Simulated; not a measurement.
# ZrRhH4Si4, r2SCAN: a self-consistent calculation at fixed positions

Program: an electronic-structure code (development build), plane waves with its own PAW datasets. The cell is a stack of two films. It was generated, and needn't be a real material.

## Input

Lengths are in Å, energies in eV and positions fractional. Keys for the starting density, mixing and convergence are left out.

```yaml
crystal:
  lattice:
    - [4.812497, -0.003568, -0.057248]
    - [0.376384, 2.869097, 0.026126]
    - [-0.108708, 0.09789, 9.436462]
  atoms:
    - { symbol: Zr, position: [0.365294, 0.898669, 0.126813] }
    - { symbol: Rh, position: [0.897441, 0.685513, 0.077036] }
    - { symbol: H, position: [0.720697, 0.931342, 0.571493] }
    - { symbol: H, position: [0.040681, 0.98661, 0.912493] }
    - { symbol: H, position: [0.247103, 0.400623, 0.475504] }
    - { symbol: H, position: [0.455555, 0.403491, 0.817985] }
    - { symbol: Si, position: [0.954863, 0.975777, 0.315036] }
    - { symbol: Si, position: [0.224133, 0.90896, 0.660498] }
    - { symbol: Si, position: [0.701255, 0.415341, 0.352706] }
    - { symbol: Si, position: [0.97341, 0.372672, 0.723463] }
kpoints:
  mp_grid: { grid: [4, 6, 2], shift: [0.5, 0.5, 0.0] }
magnetization:
  spin_polarized: false
scf:
  occupations: { method: fermi_dirac }
  lower_state_search: "off"
hamiltonian:
  pseudopotentials: { kind: paw }
  xc: r2scan
basis:
  ecutwfc: 500
```

## Result

- Free energy: -13214.1262 eV per cell, -1321.4126 eV per atom (its zero depends on the PAW datasets)
- Energy extrapolated to zero smearing: -13214.0449 eV per cell
- Valence electrons: 49
- k-points at the start of the run: 24
- Spin: not polarised

Electrons near each atom are the smooth valence density's integral over a sphere (radii in Å: Zr 1.40, Rh 1.40, H 0.66, Si 1.40). The spheres may overlap, only waves up to 11 Å⁻¹ are summed, and the values aren't ionic charges.

| Atom | Electrons |
|---|---|
| Zr 1 | 10.25 |
| Rh 2 | 16.46 |
| H 3 | 0.52 |
| H 4 | 0.58 |
| H 5 | 0.51 |
| H 6 | 0.51 |
| Si 7 | 4.34 |
| Si 8 | 3.82 |
| Si 9 | 4.12 |
| Si 10 | 3.84 |

Long-wave Fourier components of the smooth valence density, as its integral over the cell times exp(-iG·r), in electrons:

| h k l | d, Å | Re | Im |
|---|---|---|---|
| 0 0 1 | 9.433 | 15.4 | -13.4 |
| 1 0 0 | 4.771 | 9.70 | 2.45 |
| 0 0 2 | 4.716 | 3.11 | -18.0 |
| 1 0 -1 | 4.303 | 2.37 | 2.81 |
| 1 0 1 | 4.213 | 8.01 | 1.71 |
| 1 0 -2 | 3.398 | 4.90 | 6.94 |
| 1 0 2 | 3.311 | 2.95 | 0.37 |
| 0 0 3 | 3.144 | -0.64 | -15.3 |
| 0 1 0 | 2.869 | 0.95 | 11.7 |
| 0 1 1 | 2.761 | 6.26 | 9.30 |
| 0 1 -1 | 2.729 | -6.95 | 11.5 |
| 1 0 -3 | 2.657 | 2.43 | 9.37 |
| 1 1 0 | 2.613 | -7.01 | 0.01 |
| 1 0 3 | 2.595 | 7.34 | -0.79 |

This state isn't known to be the ground state.
